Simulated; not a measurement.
# AgH, a composed functional: a self-consistent calculation at fixed positions

Program: an electronic-structure code (development build), plane waves with its own PAW datasets. The system is an isolated atom, molecule or cluster in a periodic box.

## Input

Lengths are in Å, energies in eV and positions fractional. Keys for the starting density, mixing and convergence are left out.

```yaml
crystal:
  lattice:
    - [11.290167, 0.0, 0.0]
    - [0.0, 12.318916, 0.0]
    - [0.0, 0.0, 11.65172]
  atoms:
    - { symbol: Ag, position: [0.467111236, 0.554564828, 0.552104402], spin: 1.0 }
    - { symbol: H, position: [0.532888764, 0.445435172, 0.447895598], spin: 1.0 }
kpoints:
  mp_grid: { grid: [1, 1, 1], shift: [0.0, 0.0, 0.0] }
magnetization:
  spin_polarized: true
scf:
  occupations: { method: gaussian, width: 0.0385 }
hamiltonian:
  pseudopotentials: { kind: paw }
  xc:
    exchange: { pbe: { weight: 1.0, kappa: 0.931, mu: 0.2402 } }
    correlation: { pbe: { weight: 1.0, beta: 0.0496 } }
basis:
  ecutwfc: 420
```

## Result

- Free energy: -7629.7111 eV per cell, -3814.8555 eV per atom (its zero depends on the PAW datasets)
- Energy extrapolated to zero smearing: -7629.7111 eV per cell
- Valence electrons: 20
- k-points at the start of the run: 1
- Spin: collinear, with every site's spin moment under 0.01 μB

Electrons near each atom are the smooth valence density's integral over a sphere (radii in Å: Ag 1.40, H 0.66). The spheres may overlap, only waves up to 11 Å⁻¹ are summed, and the values aren't ionic charges.

| Atom | Electrons |
|---|---|
| Ag 1 | 17.82 |
| H 2 | 0.52 |

Long-wave Fourier components of the smooth valence density, as its integral over the cell times exp(-iG·r), in electrons:

| h k l | d, Å | Re | Im |
|---|---|---|---|
| 0 1 0 | 12.319 | -18.4 | 5.71 |
| 0 0 1 | 11.652 | -18.4 | 5.45 |
| 1 0 0 | 11.290 | -18.9 | -3.47 |
| 0 1 1 | 8.465 | 14.9 | -10.3 |
| 0 1 -1 | 8.465 | 18.8 | -0.26 |
| 1 1 0 | 8.323 | 18.7 | -2.24 |
| 1 -1 0 | 8.323 | 16.1 | 8.63 |
| 1 0 1 | 8.108 | 18.6 | -1.98 |
| 1 0 -1 | 8.108 | 16.2 | 8.39 |
| 1 1 1 | 6.773 | -16.4 | 7.19 |
| 1 1 -1 | 6.773 | -17.9 | -3.05 |
| 1 -1 1 | 6.773 | -17.8 | -3.54 |
| 1 -1 -1 | 6.773 | -11.9 | -12.4 |
| 0 2 0 | 6.160 | 14.0 | -10.0 |

This state isn't known to be the ground state.
